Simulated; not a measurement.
# B2YIr2, a composed functional: a self-consistent calculation at fixed positions

Program: an electronic-structure code (development build), plane waves with its own PAW datasets. The cell is a crystal's, with a point defect. It was generated, and needn't be a real material.

## Input

Lengths are in Å, energies in eV and positions fractional. Keys for the starting density, mixing and convergence are left out.

```yaml
crystal:
  lattice:
    - [2.78849, 4.701244, 0.079871]
    - [2.706327, -4.653754, -0.000334]
    - [-0.024588, -0.026267, -3.127851]
  atoms:
    - { symbol: B, position: [0.335235, 0.678678, 0.999727] }
    - { symbol: B, position: [0.667343, 0.333078, 0.97865] }
    - { symbol: "Y", position: [0.034908, 0.016613, 0.978133] }
    - { symbol: Ir, position: [0.008838, 0.493914, 0.50813] }
    - { symbol: Ir, position: [0.491192, 0.503341, 0.495713] }
kpoints:
  mp_grid: { grid: [4, 4, 6], shift: [0.5, 0.0, 0.0] }
magnetization:
  spin_polarized: false
scf:
  occupations: { method: fermi_dirac }
  lower_state_search: "off"
hamiltonian:
  pseudopotentials: { kind: paw }
  xc: { exchange: r2scan, correlation: pbe }
basis:
  ecutwfc: 500
```

## Result

- Free energy: -28066.6263 eV per cell, -5613.3253 eV per atom (its zero depends on the PAW datasets)
- Energy extrapolated to zero smearing: -28066.5785 eV per cell
- Valence electrons: 51
- k-points at the start of the run: 48
- Spin: not polarised

Electrons near each atom are the smooth valence density's integral over a sphere (radii in Å: B 1.15, Y 1.40, Ir 1.40). The spheres may overlap, only waves up to 11 Å⁻¹ are summed, and the values aren't ionic charges.

| Atom | Electrons |
|---|---|
| B 1 | 2.84 |
| B 2 | 2.71 |
| Y 3 | 8.84 |
| Ir 4 | 16.23 |
| Ir 5 | 16.23 |

Long-wave Fourier components of the smooth valence density, as its integral over the cell times exp(-iG·r), in electrons:

| h k l | d, Å | Re | Im |
|---|---|---|---|
| 1 0 0 | 4.773 | 5.37 | -3.21 |
| 0 1 0 | 4.702 | -21.4 | -0.99 |
| 1 -1 0 | 4.676 | 5.34 | 1.36 |
| 0 0 1 | 3.127 | -12.6 | 1.22 |
| 1 1 0 | 2.747 | 6.47 | -1.07 |
| 2 -1 0 | 2.732 | -11.2 | -1.36 |
| 1 -2 0 | 2.692 | 6.45 | -1.88 |
| 1 0 -1 | 2.649 | 3.33 | -1.24 |
| 1 -1 -1 | 2.620 | 3.14 | -1.84 |
| 0 1 -1 | 2.616 | 20.2 | -0.52 |
| 0 1 1 | 2.591 | 20.4 | 0.06 |
| 1 0 1 | 2.583 | 3.32 | 1.20 |
| 1 -1 1 | 2.580 | 3.44 | -2.09 |
| 2 0 0 | 2.386 | 17.7 | -1.63 |

This state isn't known to be the ground state.
